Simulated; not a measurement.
# MnNbF6, r2SCAN with spin-orbit coupling: a self-consistent calculation at fixed positions

Program: an electronic-structure code (development build), plane waves with its own PAW datasets. The cell is strained, with displaced atoms. It was generated, and needn't be a real material.

## Input

Lengths are in Å, energies in eV and positions fractional. Keys for the starting density, mixing and convergence are left out.

```yaml
crystal:
  lattice:
    - [5.463581, 0.080619, -0.036128]
    - [-2.661972, 4.67472, 0.035501]
    - [-0.078747, -3.125404, 4.842732]
  atoms:
    - { symbol: Mn, position: [0.497073, 0.995896, 0.504252], spin: 4.5, spin_axis: [-0.01366, -0.54221, 0.84013] }
    - { symbol: Nb, position: [0.000678, 0.005705, 0.006396], spin: -1, spin_axis: [-0.01366, -0.54221, 0.84013] }
    - { symbol: F, position: [0.352439, 0.49759, 0.2536] }
    - { symbol: F, position: [0.767908, 0.102387, 0.245718] }
    - { symbol: F, position: [0.133304, 0.896534, 0.24575] }
    - { symbol: F, position: [0.659509, 0.520341, 0.765669] }
    - { symbol: F, position: [0.236222, 0.901872, 0.756955] }
    - { symbol: F, position: [0.859874, 0.09955, 0.756711] }
kpoints:
  mp_grid: { grid: [4, 5, 4], shift: [0.5, 0.5, 0.5] }
magnetization:
  noncollinear: true
  spin_orbit: true
scf:
  occupations: { method: fermi_dirac }
hamiltonian:
  pseudopotentials: { kind: paw_fr }
  xc: r2scan
basis:
  ecutwfc: 500
```

## Result

- Free energy: -13326.9266 eV per cell, -1665.8658 eV per atom (its zero depends on the PAW datasets)
- Energy extrapolated to zero smearing: -13326.9156 eV per cell
- Valence electrons: 70
- k-points at the start of the run: 80
- Spin: spinor wavefunctions
- Total spin moment of the cell: about (-0.1, -2.2, 3.4) μB

Electrons near each atom are the smooth valence density's integral over a sphere (radii in Å: Mn 1.40, Nb 1.40, F 0.96). The spheres may overlap, only waves up to 11 Å⁻¹ are summed, and the values aren't ionic charges. The spin moments are the program's own, under a smooth weight round each atom that overlaps its neighbours', so an atom can show some of a neighbour's spin and they needn't add up to the total.

| Atom | Electrons | Spin moment (x, y, z), μB |
|---|---|---|
| Mn 1 | 13.99 | -0.06, -2.35, 3.64 |
| Nb 2 | 11.63 | 0.01, 0.34, -0.52 |
| F 3 | 6.76 | 0.00, -0.05, 0.08 |
| F 4 | 6.76 | 0.00, -0.03, 0.04 |
| F 5 | 6.77 | 0.00, -0.05, 0.07 |
| F 6 | 6.76 | 0.00, -0.02, 0.03 |
| F 7 | 6.76 | 0.00, -0.05, 0.08 |
| F 8 | 6.77 | 0.00, -0.06, 0.09 |

Long-wave Fourier components of the smooth valence density, as the integral over the cell of the density times exp(-iG·r), in electrons:

| h k l | d, Å | Re | Im |
|---|---|---|---|
| 0 0 1 | 4.854 | -1.66 | -0.07 |
| 1 0 0 | 4.537 | -0.86 | 0.17 |
| 0 1 -1 | 4.474 | -2.06 | -0.79 |
| 1 -1 0 | 4.463 | -0.71 | 0.52 |
| 1 0 -1 | 4.015 | 27.3 | 1.40 |
| 0 1 0 | 3.971 | 27.4 | 0.70 |
| 1 -1 1 | 3.902 | 27.8 | -0.99 |
| 1 -1 -1 | 2.892 | 9.56 | 0.11 |
| 1 0 1 | 2.887 | 10.2 | 0.20 |
| 0 1 -2 | 2.870 | 9.92 | 1.50 |
| 1 1 -1 | 2.759 | 2.12 | 1.25 |
| 2 -1 0 | 2.731 | 1.79 | 0.12 |
| 1 -2 1 | 2.689 | 2.58 | -0.42 |
| 1 0 -2 | 2.497 | -5.11 | 0.06 |

This state isn't known to be the ground state.
